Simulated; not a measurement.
# NiO3Bi, r2SCAN +U: a self-consistent calculation at fixed positions

Program: an electronic-structure code (development build), plane waves with its own PAW datasets. The cell is a known structure type with other elements put in, at an estimated volume. It was generated, and needn't be a real material.

## Input

Lengths are in Å, energies in eV and positions fractional. Keys for the starting density, mixing and convergence are left out.

```yaml
crystal:
  lattice:
    - [3.87799484, 0.0, 0.0]
    - [0.0, 3.87799484, 0.0]
    - [0.0, 0.0, 3.87799484]
  atoms:
    - { symbol: Ni, position: [0.0, 0.0, 0.0], spin: 3.0 }
    - { symbol: O, position: [0.5, 0.0, 0.0] }
    - { symbol: O, position: [0.0, 0.5, 0.0] }
    - { symbol: O, position: [0.0, 0.0, 0.5] }
    - { symbol: Bi, position: [0.5, 0.5, 0.5] }
kpoints:
  mp_grid: { grid: [5, 5, 5], shift: [0.5, 0.5, 0.5] }
magnetization:
  spin_polarized: true
scf:
  occupations: { method: fermi_dirac }
hamiltonian:
  pseudopotentials: { kind: paw }
  xc: r2scan
  hubbard:
    projectors: all-electron-ortho-atomic
    sites: [{ species: Ni, l: d, u_eff: 6.12 }]
basis:
  ecutwfc: 500
```

## Result

- Free energy: -19957.4569 eV per cell, -3991.4914 eV per atom (its zero depends on the PAW datasets)
- Energy extrapolated to zero smearing: -19957.4439 eV per cell
- Valence electrons: 51
- k-points at the start of the run: 10
- Spin: collinear
- Total spin moment of the cell: about 1.0 μB

Electrons near each atom are the smooth valence density's integral over a sphere (radii in Å: Ni 1.38, O 0.95, Bi 1.40). The spheres may overlap, only waves up to 11 Å⁻¹ are summed, and the values aren't ionic charges. The spin moments are the program's own, from other spheres that don't overlap.

| Atom | Electrons | Spin moment, μB |
|---|---|---|
| Ni 1 | 18.45 | 1.43 |
| O 2 | 5.66 | -0.16 |
| O 3 | 5.66 | -0.16 |
| O 4 | 5.66 | -0.16 |
| Bi 5 | 12.31 | 0.01 |

Eigenvalues of the Hubbard occupation matrices (spin up; spin down):

- Ni 1 3d: 0.90 0.90 1.00 1.00 1.00; 0.16 0.16 1.00 1.00 1.00

Long-wave Fourier components of the smooth valence density, as the integral over the cell of the density times exp(-iG·r), in electrons:

| h k l | d, Å | Re | Im |
|---|---|---|---|
| 0 0 1 | 3.878 | 10.2 | 0.00 |
| 0 1 0 | 3.878 | 10.2 | 0.00 |
| 1 0 0 | 3.878 | 10.2 | 0.00 |
| 0 1 1 | 2.742 | 15.6 | 0.00 |
| 0 1 -1 | 2.742 | 15.6 | 0.00 |
| 1 0 1 | 2.742 | 15.6 | 0.00 |
| 1 0 -1 | 2.742 | 15.6 | 0.00 |
| 1 1 0 | 2.742 | 15.6 | 0.00 |
| 1 -1 0 | 2.742 | 15.6 | 0.00 |
| 1 1 1 | 2.239 | -4.49 | 0.00 |
| 1 1 -1 | 2.239 | -4.49 | 0.00 |
| 1 -1 1 | 2.239 | -4.49 | 0.00 |
| 1 -1 -1 | 2.239 | -4.49 | 0.00 |
| 0 0 2 | 1.939 | 23.0 | 0.00 |

This state isn't known to be the ground state.
